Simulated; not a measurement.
# Mn2H2Sr, HSE06: a self-consistent calculation at fixed positions

Program: an electronic-structure code (development build), plane waves with its own PAW datasets. The cell is a known structure type with other elements put in, at an estimated volume. It was generated, and needn't be a real material.

## Input

Lengths are in Å, energies in eV and positions fractional. Keys for the starting density, mixing and convergence are left out.

```yaml
crystal:
  lattice:
    - [2.092953, 3.625098, 0.0]
    - [-2.092953, 3.625098, 0.0]
    - [0.0, 0.0, 4.477277]
  atoms:
    - { symbol: Mn, position: [0.3333, 0.3334, 0.4656], spin: 4.5 }
    - { symbol: Mn, position: [0.6667, 0.6666, 0.5344], spin: 4.5 }
    - { symbol: H, position: [0.3333, 0.3334, 0.1067], spin: 0.0 }
    - { symbol: H, position: [0.6667, 0.6666, 0.8933], spin: 0.0 }
    - { symbol: Sr, position: [0.0, 0.0, 0.0], spin: 0.0 }
kpoints:
  mp_grid: { grid: [5, 5, 4], shift: [0, 0, 0] }
magnetization:
  spin_polarized: true
scf:
  occupations: { method: fermi_dirac }
hamiltonian:
  pseudopotentials: { kind: paw }
  xc: hse06
basis:
  ecutwfc: 420
```

## Result

- Free energy: -11373.7231 eV per cell, -2274.7446 eV per atom (its zero depends on the PAW datasets)
- Energy extrapolated to zero smearing: -11373.7032 eV per cell
- Valence electrons: 42
- k-points at the start of the run: 33
- Spin: collinear
- Total spin moment of the cell: about 0.0 μB

Electrons near each atom are the smooth valence density's integral over a sphere (radii in Å: Mn 1.40, H 0.66, Sr 1.40). The spheres may overlap, only waves up to 11 Å⁻¹ are summed, and the values aren't ionic charges. The spin moments are the program's own, from other spheres that don't overlap.

| Atom | Electrons | Spin moment, μB |
|---|---|---|
| Mn 1 | 14.50 | -2.95 |
| Mn 2 | 14.50 | 2.95 |
| H 3 | 0.73 | 0.03 |
| H 4 | 0.73 | -0.03 |
| Sr 5 | 8.15 | 0.00 |

Long-wave Fourier components of the smooth valence density, as its integral over the cell times exp(-iG·r), in electrons:

| h k l | d, Å | Re | Im |
|---|---|---|---|
| 0 0 1 | 4.477 | -16.2 | 0.00 |
| 0 1 0 | 3.625 | -6.53 | 0.00 |
| 1 0 0 | 3.625 | -6.52 | 0.00 |
| 1 1 0 | 3.625 | -6.52 | 0.00 |
| 0 1 1 | 2.817 | 8.90 | 0.00 |
| 0 1 -1 | 2.817 | 17.8 | 0.00 |
| 1 0 1 | 2.817 | 8.89 | 0.00 |
| 1 0 -1 | 2.817 | 17.8 | 0.00 |
| 1 1 1 | 2.817 | 17.8 | 0.00 |
| 1 1 -1 | 2.817 | 8.89 | 0.00 |
| 0 0 2 | 2.239 | 18.4 | 0.00 |
| 1 -1 0 | 2.093 | 19.3 | 0.00 |
| 1 2 0 | 2.093 | 19.3 | 0.00 |
| 2 1 0 | 2.093 | 19.3 | 0.00 |

This state isn't known to be the ground state.
